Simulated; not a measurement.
# O8Mg2Se4Si2, r2SCAN: a self-consistent calculation at fixed positions

Program: an electronic-structure code (development build), plane waves with its own PAW datasets. The cell is a known structure type with other elements put in, at an estimated volume. It was generated, and needn't be a real material.

## Input

Lengths are in Å, energies in eV and positions fractional. Keys for the starting density, mixing and convergence are left out.

```yaml
crystal:
  lattice:
    - [7.197, 0.0, 0.0]
    - [0.0, 5.626279, 0.0]
    - [0.002821, 0.0, 5.396468]
  atoms:
    - { symbol: O, position: [0.71678, 0.60026, 0.43548] }
    - { symbol: O, position: [0.21678, 0.39974, 0.93548] }
    - { symbol: O, position: [0.27791, 0.71452, 0.31204] }
    - { symbol: O, position: [0.77791, 0.28548, 0.81204] }
    - { symbol: Mg, position: [0.0, 0.18612, 0.0] }
    - { symbol: Mg, position: [0.5, 0.81388, 0.5] }
    - { symbol: O, position: [0.93827, 0.21182, 0.36245] }
    - { symbol: O, position: [0.43827, 0.78818, 0.86245] }
    - { symbol: O, position: [0.55832, 0.15553, 0.42645] }
    - { symbol: O, position: [0.05832, 0.84447, 0.92645] }
    - { symbol: Se, position: [0.49469, 0.18565, 0.98922] }
    - { symbol: Se, position: [0.99469, 0.81435, 0.48922] }
    - { symbol: Se, position: [0.7499, 0.6718, 0.98468] }
    - { symbol: Se, position: [0.2499, 0.3282, 0.48468] }
    - { symbol: Si, position: [0.24768, 0.68748, 0.00561] }
    - { symbol: Si, position: [0.74768, 0.31252, 0.50561] }
kpoints:
  mp_grid: { grid: [3, 3, 4], shift: [0.0, 0.0, 0.0] }
magnetization:
  spin_polarized: false
scf:
  occupations: { method: fermi_dirac }
  lower_state_search: "off"
hamiltonian:
  pseudopotentials: { kind: paw }
  xc: r2scan
basis:
  ecutwfc: 500
```

## Result

- Free energy: -31589.0751 eV per cell, -1974.3172 eV per atom (its zero depends on the PAW datasets)
- Energy extrapolated to zero smearing: -31588.9145 eV per cell
- Valence electrons: 140
- k-points at the start of the run: 14
- Spin: not polarised

Electrons near each atom are the smooth valence density's integral over a sphere (radii in Å: O 0.95, Mg 1.40, Se 1.40, Si 1.40). The spheres may overlap, only waves up to 11 Å⁻¹ are summed, and the values aren't ionic charges.

| Atom | Electrons |
|---|---|
| O 1 | 5.79 |
| O 2 | 5.79 |
| O 3 | 5.80 |
| O 4 | 5.80 |
| Mg 5 | 9.58 |
| Mg 6 | 9.58 |
| O 7 | 5.78 |
| O 8 | 5.78 |
| O 9 | 5.77 |
| O 10 | 5.77 |
| Se 11 | 14.55 |
| Se 12 | 14.55 |
| Se 13 | 14.59 |
| Se 14 | 14.59 |
| Si 15 | 6.43 |
| Si 16 | 6.43 |

Long-wave Fourier components of the smooth valence density, as its integral over the cell times exp(-iG·r), in electrons:

| h k l | d, Å | Re | Im |
|---|---|---|---|
| 1 1 0 | 4.433 | -9.06 | 4.52 |
| 1 -1 0 | 4.433 | 9.06 | -4.52 |
| 1 0 1 | 4.319 | -7.67 | 7.34 |
| 1 0 -1 | 4.316 | -0.95 | 11.8 |
| 0 1 1 | 3.895 | -0.22 | -7.57 |
| 0 1 -1 | 3.895 | 0.22 | -7.57 |
| 2 0 0 | 3.599 | 8.31 | 1.21 |
| 1 1 1 | 3.426 | -0.20 | -7.24 |
| 1 -1 1 | 3.426 | -0.20 | -7.24 |
| 1 1 -1 | 3.425 | -3.26 | -5.31 |
| 1 -1 -1 | 3.425 | -3.26 | -5.31 |
| 2 1 0 | 3.031 | 38.8 | 1.03 |
| 2 -1 0 | 3.031 | 38.8 | 1.03 |
| 0 2 0 | 2.813 | -52.2 | 0.00 |

This state isn't known to be the ground state.
